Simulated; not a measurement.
# S4Nb2Na2, a composed functional +U: a self-consistent calculation at fixed positions

Program: an electronic-structure code (development build), plane waves with its own PAW datasets. The cell matches entry 1538424 of the Crystallography Open Database, at 0.988 times its volume per atom.

## Input

Lengths are in Å, energies in eV and positions fractional. Keys for the starting density, mixing and convergence are left out.

```yaml
crystal:
  lattice:
    - [1.676021, 2.902951, 0.0]
    - [-1.676021, 2.902951, 0.0]
    - [0.0, 0.0, 14.459785]
  atoms:
    - { symbol: S, position: [0.3333, 0.3334, 0.142] }
    - { symbol: S, position: [0.6666, 0.6667, 0.642] }
    - { symbol: S, position: [0.3333, 0.3334, 0.358] }
    - { symbol: S, position: [0.6667, 0.6667, 0.858] }
    - { symbol: Nb, position: [0.0, 0.0, 0.25] }
    - { symbol: Nb, position: [0.0, 0.0, 0.75] }
    - { symbol: Na, position: [0.0, 0.0, 0.0] }
    - { symbol: Na, position: [0.0, 0.0, 0.5] }
kpoints:
  mp_grid: { grid: [6, 6, 2], shift: [0.0, 0.0, 0.0] }
magnetization:
  spin_polarized: false
scf:
  occupations: { method: methfessel_paxton, width: 0.0122 }
  lower_state_search: "off"
hamiltonian:
  pseudopotentials: { kind: paw }
  xc: { exchange: r2scan, correlation: pbe }
  hubbard:
    projectors: all-electron-ortho-atomic
    sites: [{ species: Nb, l: d, u_eff: 1.11 }]
basis:
  ecutwfc: 500
```

## Result

- Free energy: -15736.2805 eV per cell, -1967.0351 eV per atom (its zero depends on the PAW datasets)
- Energy extrapolated to zero smearing: -15736.2805 eV per cell
- Valence electrons: 68
- k-points at the start of the run: 26
- Spin: not polarised

Electrons near each atom are the smooth valence density's integral over a sphere (radii in Å: S 1.32, Nb 1.40, Na 1.40). The spheres may overlap, only waves up to 11 Å⁻¹ are summed, and the values aren't ionic charges.

| Atom | Electrons |
|---|---|
| S 1 | 5.60 |
| S 2 | 5.60 |
| S 3 | 5.60 |
| S 4 | 5.60 |
| Nb 5 | 11.43 |
| Nb 6 | 11.43 |
| Na 7 | 8.33 |
| Na 8 | 8.33 |

Eigenvalues of the Hubbard occupation matrices (for one spin):

- Nb 5 4d: 0.34 0.34 0.43 0.43 0.54
- Nb 6 4d: 0.34 0.34 0.43 0.43 0.54

Long-wave Fourier components of the smooth valence density, as its integral over the cell times exp(-iG·r), in electrons:

| h k l | d, Å | Re | Im |
|---|---|---|---|
| 0 0 2 | 7.230 | -10.6 | 0.00 |
| 0 0 4 | 3.615 | 17.6 | 0.00 |
| 0 1 0 | 2.903 | 21.1 | 0.00 |
| 1 0 0 | 2.903 | 21.1 | 0.00 |
| 1 1 0 | 2.903 | 21.1 | 0.00 |
| 0 1 1 | 2.846 | -6.49 | 0.00 |
| 0 1 -1 | 2.846 | 6.49 | 0.00 |
| 1 0 1 | 2.846 | -6.49 | 0.00 |
| 1 0 -1 | 2.846 | 6.49 | 0.00 |
| 1 1 1 | 2.846 | 6.49 | 0.00 |
| 1 1 -1 | 2.846 | -6.49 | 0.00 |
| 0 1 2 | 2.694 | 1.82 | 0.00 |
| 0 1 -2 | 2.694 | 1.82 | 0.00 |
| 1 0 2 | 2.694 | 1.82 | 0.00 |

This state isn't known to be the ground state.
